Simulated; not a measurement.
# MnNLi, a composed functional: a self-consistent calculation at fixed positions

Program: an electronic-structure code (development build), plane waves with its own PAW datasets. The cell is a known structure type with other elements put in, at an estimated volume. It was generated, and needn't be a real material.

## Input

Lengths are in Å, energies in eV and positions fractional. Keys for the starting density, mixing and convergence are left out.

```yaml
crystal:
  lattice:
    - [1.91390062, 3.31496955, 0.0]
    - [-1.91390062, 3.31496955, 0.0]
    - [0.0, 0.0, 3.60575185]
  atoms:
    - { symbol: Mn, position: [0.6667, 0.6666, 0.0] }
    - { symbol: "N", position: [0.6667, 0.6666, 0.5] }
    - { symbol: Li, position: [0.0, 0.0, 0.5] }
kpoints:
  mp_grid: { grid: [5, 5, 5], shift: [0.0, 0.0, 0.5] }
magnetization:
  spin_polarized: false
scf:
  occupations: { method: fermi_dirac }
  lower_state_search: "off"
hamiltonian:
  pseudopotentials: { kind: paw }
  xc: { exchange: { rpbe: 0.61, b88: 0.39 }, correlation: pbe }
basis:
  ecutwfc: 420
```

## Result

- Free energy: -4494.1660 eV per cell, -1498.0553 eV per atom (its zero depends on the PAW datasets)
- Energy extrapolated to zero smearing: -4494.0646 eV per cell
- Valence electrons: 23
- k-points at the start of the run: 27
- Spin: not polarised

Electrons near each atom are the smooth valence density's integral over a sphere (radii in Å: Mn 1.40, N 1.02, Li 1.40). The spheres may overlap, only waves up to 11 Å⁻¹ are summed, and the values aren't ionic charges.

| Atom | Electrons |
|---|---|
| Mn 1 | 14.99 |
| N 2 | 4.91 |
| Li 3 | 2.88 |

Long-wave Fourier components of the smooth valence density, as its integral over the cell times exp(-iG·r), in electrons:

| h k l | d, Å | Re | Im |
|---|---|---|---|
| 0 0 1 | 3.606 | 5.46 | 0.00 |
| 0 1 0 | 3.315 | -5.34 | 12.6 |
| 1 0 0 | 3.315 | -5.33 | 12.6 |
| 1 1 0 | 3.315 | -5.33 | -12.6 |
| 0 1 1 | 2.440 | -4.74 | 5.36 |
| 0 1 -1 | 2.440 | -4.74 | 5.36 |
| 1 0 1 | 2.440 | -4.74 | 5.37 |
| 1 0 -1 | 2.440 | -4.74 | 5.37 |
| 1 1 1 | 2.440 | -4.74 | -5.37 |
| 1 1 -1 | 2.440 | -4.74 | -5.37 |
| 1 2 0 | 1.914 | 10.5 | 0.01 |
| 1 -1 0 | 1.914 | 10.5 | -0.01 |
| 2 1 0 | 1.914 | 10.5 | 0.00 |
| 0 0 2 | 1.803 | 9.62 | 0.00 |

This state isn't known to be the ground state.
